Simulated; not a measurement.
# Cs2Gd2Hg2Se6, a composed functional: a self-consistent calculation at fixed positions

Program: an electronic-structure code (development build), plane waves with its own PAW datasets. The cell is strained, with displaced atoms. It was generated, and needn't be a real material.

## Input

Lengths are in Å, energies in eV and positions fractional. Keys for the starting density, mixing and convergence are left out.

```yaml
crystal:
  lattice:
    - [4.331036, -0.016973, 0.014299]
    - [2.197027, -7.854836, 0.055618]
    - [-0.037164, 0.067857, -11.136524]
  atoms:
    - { symbol: Cs, position: [0.739288, 0.518814, 0.750328] }
    - { symbol: Cs, position: [0.25769, 0.486039, 0.25378] }
    - { symbol: Gd, position: [0.985245, 0.994452, 0.000735] }
    - { symbol: Gd, position: [0.003766, 0.010049, 0.50489] }
    - { symbol: Hg, position: [0.416218, 0.093706, 0.754258] }
    - { symbol: Hg, position: [0.540898, 0.909893, 0.25631] }
    - { symbol: Se, position: [0.366197, 0.241363, 0.961861] }
    - { symbol: Se, position: [0.614352, 0.740395, 0.450252] }
    - { symbol: Se, position: [0.641686, 0.753073, 0.031058] }
    - { symbol: Se, position: [0.355415, 0.249047, 0.54973] }
    - { symbol: Se, position: [0.0505, 0.881571, 0.762861] }
    - { symbol: Se, position: [0.93058, 0.118521, 0.2483] }
kpoints:
  mp_grid: { grid: [4, 3, 2], shift: [0.0, 0.0, 0.5] }
magnetization:
  spin_polarized: false
scf:
  occupations: { method: cold, width: 0.2715 }
hamiltonian:
  pseudopotentials: { kind: paw }
  xc: { exchange: r2scan, correlation: pbe }
basis:
  ecutwfc: 500
```

## Result

- Free energy: -90579.5928 eV per cell, -7548.2994 eV per atom (its zero depends on the PAW datasets)
- Energy extrapolated to zero smearing: -90579.6070 eV per cell
- Valence electrons: 190
- k-points at the start of the run: 12
- Spin: not polarised

Electrons near each atom are the smooth valence density's integral over a sphere (radii in Å: Cs 1.40, Gd 1.40, Hg 1.40, Se 1.40). The spheres may overlap, only waves up to 11 Å⁻¹ are summed, and the values aren't ionic charges.

| Atom | Electrons |
|---|---|
| Cs 1 | 6.71 |
| Cs 2 | 6.71 |
| Gd 3 | 15.72 |
| Gd 4 | 15.68 |
| Hg 5 | 18.65 |
| Hg 6 | 18.60 |
| Se 7 | 15.08 |
| Se 8 | 15.08 |
| Se 9 | 15.05 |
| Se 10 | 15.12 |
| Se 11 | 15.15 |
| Se 12 | 15.12 |

Long-wave Fourier components of the smooth valence density, as its integral over the cell times exp(-iG·r), in electrons:

| h k l | d, Å | Re | Im |
|---|---|---|---|
| 0 0 1 | 11.136 | 1.78 | 1.07 |
| 0 1 0 | 7.846 | 71.0 | -0.56 |
| 0 1 -1 | 6.451 | -10.8 | 1.14 |
| 0 1 1 | 6.377 | 16.3 | 2.37 |
| 0 0 2 | 5.568 | 3.65 | 4.70 |
| 0 1 -2 | 4.567 | -1.93 | -1.24 |
| 0 1 2 | 4.515 | -14.6 | 2.04 |
| 1 1 0 | 4.183 | -19.0 | -3.98 |
| 1 0 0 | 4.166 | -13.3 | -2.77 |
| 1 1 -1 | 3.929 | 13.0 | 7.52 |
| 0 2 0 | 3.923 | -2.42 | -3.81 |
| 1 0 -1 | 3.906 | -19.5 | 0.70 |
| 1 1 1 | 3.904 | -15.5 | 3.33 |
| 1 0 1 | 3.898 | 23.1 | 5.41 |

This state isn't known to be the ground state.
